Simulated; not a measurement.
# CdHgBr2, a composed functional: a self-consistent calculation at fixed positions

Program: an electronic-structure code (development build), plane waves with its own PAW datasets. The cell is a known structure type with other elements put in, then strained and with its atoms displaced. It was generated, and needn't be a real material.

## Input

Lengths are in Å, energies in eV and positions fractional. Keys for the starting density, mixing and convergence are left out.

```yaml
crystal:
  lattice:
    - [3.562672, 2.071208, 0.000871]
    - [3.563126, -2.071989, 0.000574]
    - [0.153756, -0.000523, -7.053418]
  atoms:
    - { symbol: Cd, position: [0.020802, 0.995514, 0.991286] }
    - { symbol: Hg, position: [0.509308, 0.520988, 0.506573] }
    - { symbol: Br, position: [0.356703, 0.319704, 0.205084] }
    - { symbol: Br, position: [0.620875, 0.657284, 0.768793] }
kpoints:
  mp_grid: { grid: [5, 5, 3], shift: [0.0, 0.0, 0.0] }
magnetization:
  spin_polarized: false
scf:
  occupations: { method: fermi_dirac }
  lower_state_search: "off"
hamiltonian:
  pseudopotentials: { kind: paw }
  xc: { exchange: r2scan, correlation: pbe }
basis:
  ecutwfc: 500
```

## Result

- Free energy: -27676.1828 eV per cell, -6919.0457 eV per atom (its zero depends on the PAW datasets)
- Energy extrapolated to zero smearing: -27676.1573 eV per cell
- Valence electrons: 54
- k-points at the start of the run: 38
- Spin: not polarised

Electrons near each atom are the smooth valence density's integral over a sphere (radii in Å: Cd 1.40, Hg 1.40, Br 1.40). The spheres may overlap, only waves up to 11 Å⁻¹ are summed, and the values aren't ionic charges.

| Atom | Electrons |
|---|---|
| Cd 1 | 18.71 |
| Hg 2 | 19.01 |
| Br 3 | 6.22 |
| Br 4 | 6.78 |

Long-wave Fourier components of the smooth valence density, as its integral over the cell times exp(-iG·r), in electrons:

| h k l | d, Å | Re | Im |
|---|---|---|---|
| 0 0 1 | 7.053 | 2.58 | 1.89 |
| 0 1 0 | 3.582 | -2.76 | 1.99 |
| 1 0 0 | 3.581 | -4.37 | -1.49 |
| 1 1 0 | 3.562 | 26.3 | -4.53 |
| 0 0 2 | 3.527 | 22.1 | -0.62 |
| 0 1 1 | 3.208 | 21.0 | -2.05 |
| 1 1 1 | 3.208 | 6.62 | 3.58 |
| 1 0 1 | 3.207 | 21.7 | -3.22 |
| 0 1 -1 | 3.180 | 31.8 | -1.62 |
| 1 0 -1 | 3.179 | 30.5 | -2.84 |
| 1 1 -1 | 3.152 | -5.28 | -0.64 |
| 1 1 2 | 2.534 | 24.6 | -1.99 |
| 0 1 2 | 2.527 | 1.78 | 3.99 |
| 1 0 2 | 2.526 | 2.61 | 1.55 |

This state isn't known to be the ground state.
